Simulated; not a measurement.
# Ni4Lu2, a composed functional: a self-consistent calculation at fixed positions

Program: an electronic-structure code (development build), plane waves with its own PAW datasets. The cell is a known structure type with other elements put in, at an estimated volume. It was generated, and needn't be a real material.

## Input

Lengths are in Å, energies in eV and positions fractional. Keys for the starting density, mixing and convergence are left out.

```yaml
crystal:
  lattice:
    - [0.0, 3.626935, 3.626935]
    - [3.626935, 0.0, 3.626935]
    - [3.626935, 3.626935, 0.0]
  atoms:
    - { symbol: Ni, position: [0.625, 0.625, 0.625] }
    - { symbol: Ni, position: [0.125, 0.625, 0.625] }
    - { symbol: Ni, position: [0.625, 0.625, 0.125] }
    - { symbol: Ni, position: [0.625, 0.125, 0.625] }
    - { symbol: Lu, position: [0.0, 0.0, 0.0] }
    - { symbol: Lu, position: [0.25, 0.25, 0.25] }
kpoints:
  mp_grid: { grid: [4, 4, 4], shift: [0.0, 0.0, 0.0] }
magnetization:
  spin_polarized: false
scf:
  occupations: { method: fermi_dirac }
  lower_state_search: "off"
hamiltonian:
  pseudopotentials: { kind: paw }
  xc: { exchange: { pbe: 0.42, slater: 0.58 }, correlation: pbe }
basis:
  ecutwfc: 420
```

## Result

- Free energy: -52227.9870 eV per cell, -8704.6645 eV per atom (its zero depends on the PAW datasets)
- Energy extrapolated to zero smearing: -52227.9160 eV per cell
- Valence electrons: 122
- k-points at the start of the run: 8
- Spin: not polarised

Electrons near each atom are the smooth valence density's integral over a sphere (radii in Å: Ni 1.38, Lu 1.40). The spheres may overlap, only waves up to 11 Å⁻¹ are summed, and the values aren't ionic charges.

| Atom | Electrons |
|---|---|
| Ni 1 | 17.69 |
| Ni 2 | 17.69 |
| Ni 3 | 17.69 |
| Ni 4 | 17.69 |
| Lu 5 | 23.00 |
| Lu 6 | 23.00 |

Long-wave Fourier components of the smooth valence density, as its integral over the cell times exp(-iG·r), in electrons:

| h k l | d, Å | Re | Im |
|---|---|---|---|
| 0 0 1 | 4.188 | -1.75 | 1.75 |
| 0 1 0 | 4.188 | -1.75 | 1.75 |
| 1 0 0 | 4.188 | -1.75 | 1.75 |
| 1 1 1 | 4.188 | -1.75 | -1.75 |
| 0 1 -1 | 2.565 | 31.0 | 0.00 |
| 1 0 -1 | 2.565 | 31.0 | 0.00 |
| 1 1 2 | 2.565 | 31.0 | 0.00 |
| 1 2 1 | 2.565 | 31.0 | 0.00 |
| 1 -1 0 | 2.565 | 31.0 | 0.00 |
| 2 1 1 | 2.565 | 31.0 | 0.00 |
| 0 1 2 | 2.187 | 29.5 | 29.5 |
| 0 2 1 | 2.187 | 29.5 | 29.5 |
| 1 0 2 | 2.187 | 29.5 | 29.5 |
| 1 1 -1 | 2.187 | 29.5 | -29.5 |

This state isn't known to be the ground state.
